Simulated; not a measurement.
# Ca3Cl4O4GeLi2, a composed functional: a self-consistent calculation at fixed positions

Program: an electronic-structure code (development build), plane waves with its own PAW datasets. The cell is a stack of two films. It was generated, and needn't be a real material.

## Input

Lengths are in Å, energies in eV and positions fractional. Keys for the starting density, mixing and convergence are left out.

```yaml
crystal:
  lattice:
    - [6.882978, 0.058726, -0.012998]
    - [0.039041, 4.671631, -0.062302]
    - [-0.016491, -0.118903, 9.029082]
  atoms:
    - { symbol: Ca, position: [0.017762, 0.931756, 0.243355] }
    - { symbol: Ca, position: [0.510909, 0.427076, 0.552396] }
    - { symbol: Cl, position: [0.338889, 0.930478, 0.414366] }
    - { symbol: Cl, position: [0.683972, 0.927916, 0.074524] }
    - { symbol: Cl, position: [0.18501, 0.436258, 0.098407] }
    - { symbol: Cl, position: [0.830842, 0.41674, 0.377948] }
    - { symbol: O, position: [0.645891, 0.066739, 0.784693] }
    - { symbol: O, position: [0.350518, 0.663742, 0.785693] }
    - { symbol: O, position: [0.145174, 0.162797, 0.848931] }
    - { symbol: O, position: [0.940682, 0.67388, 0.787954] }
    - { symbol: Ca, position: [0.65589, 0.535695, 0.88333] }
    - { symbol: Ge, position: [0.150928, 0.520219, 0.878548] }
    - { symbol: Li, position: [0.402863, 0.036989, 0.88531] }
    - { symbol: Li, position: [0.895784, 0.041249, 0.881873] }
kpoints:
  mp_grid: { grid: [3, 4, 2], shift: [0.5, 0.0, 0.5] }
magnetization:
  spin_polarized: false
scf:
  occupations: { method: fermi_dirac }
  lower_state_search: "off"
hamiltonian:
  pseudopotentials: { kind: paw }
  xc: { exchange: { b88: 0.44, rpbe: 0.56 }, correlation: pbe }
basis:
  ecutwfc: 420
```

## Result

- Free energy: -16800.8859 eV per cell, -1200.0633 eV per atom (its zero depends on the PAW datasets)
- Energy extrapolated to zero smearing: -16800.8858 eV per cell
- Valence electrons: 102
- k-points at the start of the run: 12
- Spin: not polarised

Electrons near each atom are the smooth valence density's integral over a sphere (radii in Å: Ca 1.40, Cl 1.28, O 0.95, Ge 1.40, Li 1.40). The spheres may overlap, only waves up to 11 Å⁻¹ are summed, and the values aren't ionic charges.

| Atom | Electrons |
|---|---|
| Ca 1 | 8.33 |
| Ca 2 | 8.27 |
| Cl 3 | 6.26 |
| Cl 4 | 6.32 |
| Cl 5 | 6.43 |
| Cl 6 | 6.25 |
| O 7 | 5.59 |
| O 8 | 5.72 |
| O 9 | 5.81 |
| O 10 | 5.66 |
| Ca 11 | 8.68 |
| Ge 12 | 14.93 |
| Li 13 | 3.64 |
| Li 14 | 3.93 |

Long-wave Fourier components of the smooth valence density, as its integral over the cell times exp(-iG·r), in electrons:

| h k l | d, Å | Re | Im |
|---|---|---|---|
| 0 0 1 | 9.027 | 20.4 | 20.6 |
| 1 0 0 | 6.882 | 4.17 | -5.60 |
| 1 0 -1 | 5.482 | 8.27 | 4.03 |
| 1 0 1 | 5.464 | 14.7 | -11.4 |
| 0 1 0 | 4.670 | -11.1 | 4.29 |
| 0 0 2 | 4.513 | -9.23 | 31.3 |
| 0 1 -1 | 4.193 | -1.44 | 18.0 |
| 0 1 1 | 4.104 | -3.96 | -10.3 |
| 1 1 0 | 3.895 | 0.49 | 7.83 |
| 1 -1 0 | 3.834 | -1.03 | 3.63 |
| 1 0 -2 | 3.780 | -18.1 | -7.94 |
| 1 0 2 | 3.768 | -7.72 | 8.43 |
| 1 1 -1 | 3.608 | -6.33 | 14.7 |
| 1 -1 1 | 3.555 | -4.46 | 13.3 |

This state isn't known to be the ground state.
